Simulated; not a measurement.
# Pd8Ce4, PBE: a self-consistent calculation at fixed positions

Program: an electronic-structure code (development build), plane waves with its own PAW datasets. The cell is strained, with displaced atoms. It was generated, and needn't be a real material.

## Input

Lengths are in Å, energies in eV and positions fractional. Keys for the starting density, mixing and convergence are left out.

```yaml
crystal:
  lattice:
    - [-2.055221, 6.330528, 5.035395]
    - [6.307232, -1.973312, 4.922311]
    - [2.211626, 2.129716, -4.994292]
  atoms:
    - { symbol: Pd, position: [0.393826, 0.126088, 0.024102] }
    - { symbol: Pd, position: [0.375037, 0.631888, 0.523589] }
    - { symbol: Pd, position: [0.860215, 0.138205, 0.518739] }
    - { symbol: Pd, position: [0.875083, 0.658201, 0.991704] }
    - { symbol: Pd, position: [0.115426, 0.38865, 0.005541] }
    - { symbol: Pd, position: [0.08773, 0.840523, 0.466476] }
    - { symbol: Pd, position: [0.607329, 0.359208, 0.431667] }
    - { symbol: Pd, position: [0.658776, 0.869648, 0.041349] }
    - { symbol: Ce, position: [0.988387, 0.024994, 0.02244] }
    - { symbol: Ce, position: [0.993585, 0.507278, 0.513471] }
    - { symbol: Ce, position: [0.47253, 0.984026, 0.501436] }
    - { symbol: Ce, position: [0.525258, 0.500456, 0.046634] }
kpoints:
  mp_grid: { grid: [3, 3, 4], shift: [0.5, 0.5, 0.0] }
magnetization:
  spin_polarized: false
scf:
  occupations: { method: fermi_dirac }
  lower_state_search: "off"
hamiltonian:
  pseudopotentials: { kind: paw }
  xc: pbe
basis:
  ecutwfc: 420
```

## Result

- Free energy: -82086.1815 eV per cell, -6840.5151 eV per atom (its zero depends on the PAW datasets)
- Energy extrapolated to zero smearing: -82085.4746 eV per cell
- Valence electrons: 192
- k-points at the start of the run: 19
- Spin: not polarised

Electrons near each atom are the smooth valence density's integral over a sphere (radii in Å: Pd 1.40, Ce 1.40). The spheres may overlap, only waves up to 11 Å⁻¹ are summed, and the values aren't ionic charges.

| Atom | Electrons |
|---|---|
| Pd 1 | 17.08 |
| Pd 2 | 17.03 |
| Pd 3 | 17.06 |
| Pd 4 | 17.16 |
| Pd 5 | 17.02 |
| Pd 6 | 17.08 |
| Pd 7 | 17.16 |
| Pd 8 | 17.12 |
| Ce 9 | 9.18 |
| Ce 10 | 9.20 |
| Ce 11 | 9.17 |
| Ce 12 | 9.22 |

Long-wave Fourier components of the smooth valence density, as its integral over the cell times exp(-iG·r), in electrons:

| h k l | d, Å | Re | Im |
|---|---|---|---|
| 1 0 0 | 7.814 | 2.46 | 8.22 |
| 0 1 0 | 7.782 | -1.02 | 4.25 |
| 1 -1 0 | 5.891 | -0.21 | -1.20 |
| 1 0 -1 | 5.284 | -2.25 | -3.05 |
| 0 0 1 | 5.224 | 0.91 | -14.4 |
| 1 1 0 | 5.200 | -1.03 | 13.5 |
| 0 1 -1 | 5.200 | 4.67 | 0.84 |
| 1 1 -1 | 4.986 | -89.3 | 2.77 |
| 1 -1 -1 | 3.940 | 40.4 | 4.22 |
| 2 0 0 | 3.907 | 31.0 | 4.20 |
| 0 2 0 | 3.891 | 8.90 | -1.66 |
| 1 -1 1 | 3.878 | 20.4 | -4.28 |
| 2 0 -1 | 3.842 | 7.49 | -1.34 |
| 0 1 1 | 3.797 | -0.45 | -2.10 |

This state isn't known to be the ground state.
